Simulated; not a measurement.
# Ir4Cl4Hg6, PBE: a self-consistent calculation at fixed positions

Program: an electronic-structure code (development build), plane waves with its own PAW datasets. The cell is a known structure type with other elements put in, then strained and with its atoms displaced. It was generated, and needn't be a real material.

## Input

Lengths are in Å, energies in eV and positions fractional. Keys for the starting density, mixing and convergence are left out.

```yaml
crystal:
  lattice:
    - [-4.267226, 4.287021, 4.283049]
    - [4.27274, -4.281489, 4.283031]
    - [4.272027, 4.286291, -4.277517]
  atoms:
    - { symbol: Ir, position: [0.580076, 0.60149, 0.562978] }
    - { symbol: Ir, position: [0.502762, 0.023139, 0.949864] }
    - { symbol: Ir, position: [0.962763, 0.541662, 0.99259] }
    - { symbol: Ir, position: [0.037624, 0.973985, 0.519709] }
    - { symbol: Cl, position: [0.015936, 0.017526, 0.043911] }
    - { symbol: Cl, position: [0.506905, 0.983136, 0.475526] }
    - { symbol: Cl, position: [0.431732, 0.466998, 0.980298] }
    - { symbol: Cl, position: [0.013868, 0.458827, 0.508784] }
    - { symbol: Hg, position: [0.282891, 0.576602, 0.279336] }
    - { symbol: Hg, position: [0.757682, 0.950696, 0.174771] }
    - { symbol: Hg, position: [0.307328, 0.244081, 0.541972] }
    - { symbol: Hg, position: [0.204176, 0.739459, 0.956864] }
    - { symbol: Hg, position: [0.524651, 0.285446, 0.262136] }
    - { symbol: Hg, position: [0.970528, 0.191669, 0.755111] }
kpoints:
  mp_grid: { grid: [3, 3, 3], shift: [0.0, 0.0, 0.0] }
magnetization:
  spin_polarized: false
scf:
  occupations: { method: fermi_dirac }
  lower_state_search: "off"
hamiltonian:
  pseudopotentials: { kind: paw }
  xc: pbe
basis:
  ecutwfc: 420
```

## Result

- Free energy: -134920.4201 eV per cell, -9637.1729 eV per atom (its zero depends on the PAW datasets)
- Energy extrapolated to zero smearing: -134920.0894 eV per cell
- Valence electrons: 216
- k-points at the start of the run: 14
- Spin: not polarised

Electrons near each atom are the smooth valence density's integral over a sphere (radii in Å: Ir 1.40, Cl 1.28, Hg 1.40). The spheres may overlap, only waves up to 11 Å⁻¹ are summed, and the values aren't ionic charges.

| Atom | Electrons |
|---|---|
| Ir 1 | 15.92 |
| Ir 2 | 15.99 |
| Ir 3 | 16.47 |
| Ir 4 | 16.31 |
| Cl 5 | 6.24 |
| Cl 6 | 6.21 |
| Cl 7 | 6.19 |
| Cl 8 | 6.14 |
| Hg 9 | 18.92 |
| Hg 10 | 18.80 |
| Hg 11 | 18.96 |
| Hg 12 | 19.36 |
| Hg 13 | 18.89 |
| Hg 14 | 18.91 |

Long-wave Fourier components of the smooth valence density, as its integral over the cell times exp(-iG·r), in electrons:

| h k l | d, Å | Re | Im |
|---|---|---|---|
| 1 0 0 | 6.064 | -2.51 | -23.1 |
| 0 1 -1 | 6.056 | -3.68 | 18.1 |
| 0 0 1 | 6.056 | 4.16 | -12.4 |
| 0 1 0 | 6.053 | 6.24 | -10.1 |
| 1 -1 0 | 6.049 | 5.62 | 14.2 |
| 1 0 -1 | 6.046 | 7.20 | -20.6 |
| 1 -1 1 | 4.287 | -53.1 | 4.92 |
| 1 1 -1 | 4.283 | -53.3 | 25.5 |
| 1 -1 -1 | 4.272 | -53.1 | 0.16 |
| 1 0 1 | 3.501 | 13.4 | 30.3 |
| 1 1 0 | 3.500 | 10.4 | 26.4 |
| 2 -1 0 | 3.497 | -11.8 | 25.6 |
| 0 1 -2 | 3.497 | 8.22 | 32.5 |
| 1 -2 1 | 3.495 | -16.5 | -19.5 |

This state isn't known to be the ground state.
